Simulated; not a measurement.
# Fe2Y2Se2O2, PBEsol +U with spin-orbit coupling: a self-consistent calculation at fixed positions

Program: an electronic-structure code (development build), plane waves with its own PAW datasets. The cell is a known structure type with other elements put in, then strained and with its atoms displaced. It was generated, and needn't be a real material.

## Input

Lengths are in Å, energies in eV and positions fractional. Keys for the starting density, mixing and convergence are left out.

```yaml
crystal:
  lattice:
    - [1.938781, 3.403723, 0.034574]
    - [-1.884695, 3.372496, 0.019887]
    - [0.044427, 0.095112, 11.956583]
  atoms:
    - { symbol: Fe, position: [0.047408, 0.957854, 0.435113], spin: 4, spin_axis: [0.49493, 0.86889, 0.00883] }
    - { symbol: Fe, position: [0.007775, 0.00587, 0.927975], spin: 4, spin_axis: [0.49493, 0.86889, 0.00883] }
    - { symbol: "Y", position: [0.328006, 0.327386, 0.702953] }
    - { symbol: "Y", position: [0.638533, 0.680717, 0.205097] }
    - { symbol: Se, position: [0.648054, 0.663674, 0.53188] }
    - { symbol: Se, position: [0.3805, 0.331961, 0.031245] }
    - { symbol: O, position: [0.002512, 0.018707, 0.278023] }
    - { symbol: O, position: [0.067213, 0.963628, 0.778786] }
kpoints:
  mp_grid: { grid: [5, 5, 2], shift: [0.5, 0.5, 0.5] }
magnetization:
  noncollinear: true
  spin_orbit: true
scf:
  occupations: { method: fermi_dirac }
hamiltonian:
  pseudopotentials: { kind: paw_fr }
  xc: pbesol
  hubbard:
    projectors: all-electron-ortho-atomic
    sites: [{ species: Fe, l: d, u_eff: 1.25 }]
basis:
  ecutwfc: 420
```

## Result

- Free energy: -28465.4148 eV per cell, -3558.1768 eV per atom (its zero depends on the PAW datasets)
- Energy extrapolated to zero smearing: -28465.3770 eV per cell
- Valence electrons: 98
- k-points at the start of the run: 50
- Spin: spinor wavefunctions
- Total spin moment of the cell: about (0.3, 0.2, -6.0) μB

Electrons near each atom are the smooth valence density's integral over a sphere (radii in Å: Fe 1.40, Y 1.40, Se 1.40, O 0.95). The spheres may overlap, only waves up to 11 Å⁻¹ are summed, and the values aren't ionic charges. The spin moments are the program's own, under a smooth weight round each atom that overlaps its neighbours', so an atom can show some of a neighbour's spin and they needn't add up to the total.

| Atom | Electrons | Spin moment (x, y, z), μB |
|---|---|---|
| Fe 1 | 15.63 | 0.17, 0.12, -2.81 |
| Fe 2 | 15.77 | 0.14, 0.12, -2.83 |
| Y 3 | 8.80 | 0.00, 0.00, 0.07 |
| Y 4 | 8.79 | 0.00, 0.00, 0.05 |
| Se 5 | 15.21 | 0.01, 0.00, -0.08 |
| Se 6 | 15.17 | 0.00, 0.00, -0.08 |
| O 7 | 5.66 | 0.01, 0.01, -0.21 |
| O 8 | 5.69 | 0.01, 0.01, -0.30 |

Eigenvalues of the Hubbard occupation matrices (spin and orbital together):

- Fe 1 3d: 0.11 0.12 0.21 0.52 0.86 0.93 0.97 0.98 0.98 0.99
- Fe 2 3d: 0.09 0.13 0.17 0.52 0.88 0.91 0.98 0.98 0.98 0.99

Long-wave Fourier components of the smooth valence density, as its integral over the cell times exp(-iG·r), in electrons:

| h k l | d, Å | Re | Im |
|---|---|---|---|
| 0 0 1 | 11.955 | -0.38 | 0.65 |
| 0 0 2 | 5.978 | 20.4 | 5.23 |
| 0 0 3 | 3.985 | -1.48 | 0.86 |
| 1 1 0 | 3.388 | 20.7 | -2.95 |
| 1 0 0 | 3.353 | 10.6 | -5.50 |
| 0 1 0 | 3.307 | 16.1 | 3.20 |
| 1 1 1 | 3.273 | -2.95 | 17.3 |
| 1 1 -1 | 3.246 | 6.17 | 18.6 |
| 1 0 1 | 3.240 | 4.69 | -10.1 |
| 1 0 -1 | 3.216 | -7.73 | -13.1 |
| 0 1 1 | 3.188 | 5.98 | -19.0 |
| 0 1 -1 | 3.186 | -5.00 | -19.5 |
| 0 0 4 | 2.989 | 22.8 | 10.7 |
| 1 1 2 | 2.967 | 6.10 | 26.8 |

This state isn't known to be the ground state.
